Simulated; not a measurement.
# SeSc, r2SCAN with spin-orbit coupling: a self-consistent calculation at fixed positions

Program: an electronic-structure code (development build), plane waves with its own PAW datasets. The cell matches entry 1537916 of the Crystallography Open Database, at 0.979 times its volume per atom.

## Input

Lengths are in Å, energies in eV and positions fractional. Keys for the starting density, mixing and convergence are left out.

```yaml
crystal:
  lattice:
    - [0.0, 2.699138, 2.699138]
    - [2.699138, 0.0, 2.699138]
    - [2.699138, 2.699138, 0.0]
  atoms:
    - { symbol: Se, position: [0.5, 0.5, 0.5] }
    - { symbol: Sc, position: [0.0, 0.0, 0.0] }
kpoints:
  mp_grid: { grid: [6, 6, 6], shift: [0.0, 0.0, 0.0] }
magnetization:
  noncollinear: true
  spin_orbit: true
scf:
  occupations: { method: gaussian, width: 0.0532 }
hamiltonian:
  pseudopotentials: { kind: paw_fr }
  xc: r2scan
basis:
  ecutwfc: 500
```

## Result

- Free energy: -7618.3774 eV per cell, -3809.1887 eV per atom (its zero depends on the PAW datasets)
- Energy extrapolated to zero smearing: -7618.3762 eV per cell
- Valence electrons: 27
- k-points at the start of the run: 16
- Spin: spinor wavefunctions, with every site's spin moment under 0.01 μB

Electrons near each atom are the smooth valence density's integral over a sphere (radii in Å: Se 1.40, Sc 1.40). The spheres may overlap, only waves up to 11 Å⁻¹ are summed, and the values aren't ionic charges.

| Atom | Electrons |
|---|---|
| Se 1 | 15.36 |
| Sc 2 | 9.65 |

Long-wave Fourier components of the smooth valence density, as its integral over the cell times exp(-iG·r), in electrons:

| h k l | d, Å | Re | Im |
|---|---|---|---|
| 0 0 1 | 3.117 | -4.70 | 0.00 |
| 0 1 0 | 3.117 | -4.70 | 0.00 |
| 1 0 0 | 3.117 | -4.70 | 0.00 |
| 1 1 1 | 3.117 | -4.70 | 0.00 |
| 0 1 1 | 2.699 | 15.9 | 0.00 |
| 1 0 1 | 2.699 | 15.9 | 0.00 |
| 1 1 0 | 2.699 | 15.9 | 0.00 |
| 0 1 -1 | 1.909 | 11.2 | 0.00 |
| 1 0 -1 | 1.909 | 11.2 | 0.00 |
| 1 1 2 | 1.909 | 11.2 | 0.00 |
| 1 -1 0 | 1.909 | 11.2 | 0.00 |
| 1 2 1 | 1.909 | 11.2 | 0.00 |
| 2 1 1 | 1.909 | 11.2 | 0.00 |
| 0 1 2 | 1.628 | -3.26 | 0.00 |

This state isn't known to be the ground state.
